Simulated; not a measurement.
# O5Li5Bi, r2SCAN: a self-consistent calculation at fixed positions

Program: an electronic-structure code (development build), plane waves with its own PAW datasets. The cell is strained, with displaced atoms. It was generated, and needn't be a real material.

## Input

Lengths are in Å, energies in eV and positions fractional. Keys for the starting density, mixing and convergence are left out.

```yaml
crystal:
  lattice:
    - [0.005139, 4.067795, -0.042871]
    - [4.725576, -2.027726, 0.020286]
    - [1.882434, 0.060339, -5.483917]
  atoms:
    - { symbol: O, position: [0.506348, 0.987389, 0.928423] }
    - { symbol: O, position: [0.796828, 0.673533, 0.27295] }
    - { symbol: Li, position: [0.271057, 0.552486, 0.343299] }
    - { symbol: Bi, position: [0.013084, 0.999147, 0.983053] }
    - { symbol: Li, position: [0.718618, 0.413039, 0.673789] }
    - { symbol: O, position: [0.17706, 0.337711, 0.635466] }
    - { symbol: Li, position: [0.994739, 0.940538, 0.44144] }
    - { symbol: Li, position: [0.661507, 0.289939, 0.178767] }
    - { symbol: O, position: [0.863128, 0.69202, 0.810398] }
    - { symbol: O, position: [0.109268, 0.258864, 0.147591] }
    - { symbol: Li, position: [0.29552, 0.598195, 0.83067] }
kpoints:
  mp_grid: { grid: [5, 4, 4], shift: [0.5, 0.5, 0.5] }
magnetization:
  spin_polarized: false
scf:
  occupations: { method: fermi_dirac, width: 0.0125 }
  lower_state_search: "off"
hamiltonian:
  pseudopotentials: { kind: paw }
  xc: r2scan
basis:
  ecutwfc: 500
```

## Result

- Free energy: -16283.1253 eV per cell, -1480.2841 eV per atom (its zero depends on the PAW datasets)
- Energy extrapolated to zero smearing: -16283.1253 eV per cell
- Valence electrons: 60
- k-points at the start of the run: 40
- Spin: not polarised

Electrons near each atom are the smooth valence density's integral over a sphere (radii in Å: O 0.95, Li 1.40, Bi 1.40). The spheres may overlap, only waves up to 11 Å⁻¹ are summed, and the values aren't ionic charges.

| Atom | Electrons |
|---|---|
| O 1 | 5.82 |
| O 2 | 5.87 |
| Li 3 | 4.11 |
| Bi 4 | 14.07 |
| Li 5 | 3.95 |
| O 6 | 5.77 |
| Li 7 | 3.74 |
| Li 8 | 3.29 |
| O 9 | 5.80 |
| O 10 | 5.97 |
| Li 11 | 3.77 |

Long-wave Fourier components of the smooth valence density, as the integral over the cell of the density times exp(-iG·r), in electrons:

| h k l | d, Å | Re | Im |
|---|---|---|---|
| 0 0 1 | 5.482 | 15.3 | 2.48 |
| 0 1 0 | 4.472 | 3.81 | -0.13 |
| 0 1 1 | 4.197 | 13.3 | 1.01 |
| 1 -1 0 | 3.708 | 15.0 | 0.06 |
| 1 0 0 | 3.696 | 15.1 | 0.22 |
| 1 0 1 | 3.309 | 5.43 | -0.34 |
| 1 -1 -1 | 3.251 | 1.55 | 2.17 |
| 0 1 -1 | 3.018 | 14.1 | 0.14 |
| 1 -1 1 | 2.919 | 2.27 | -3.94 |
| 1 0 -1 | 2.868 | 1.11 | 2.49 |
| 0 1 2 | 2.773 | 0.85 | 2.18 |
| 0 0 2 | 2.741 | -2.03 | 2.01 |
| 1 1 1 | 2.459 | -0.57 | -4.16 |
| 1 -2 -1 | 2.442 | 3.06 | 3.28 |

This state isn't known to be the ground state.
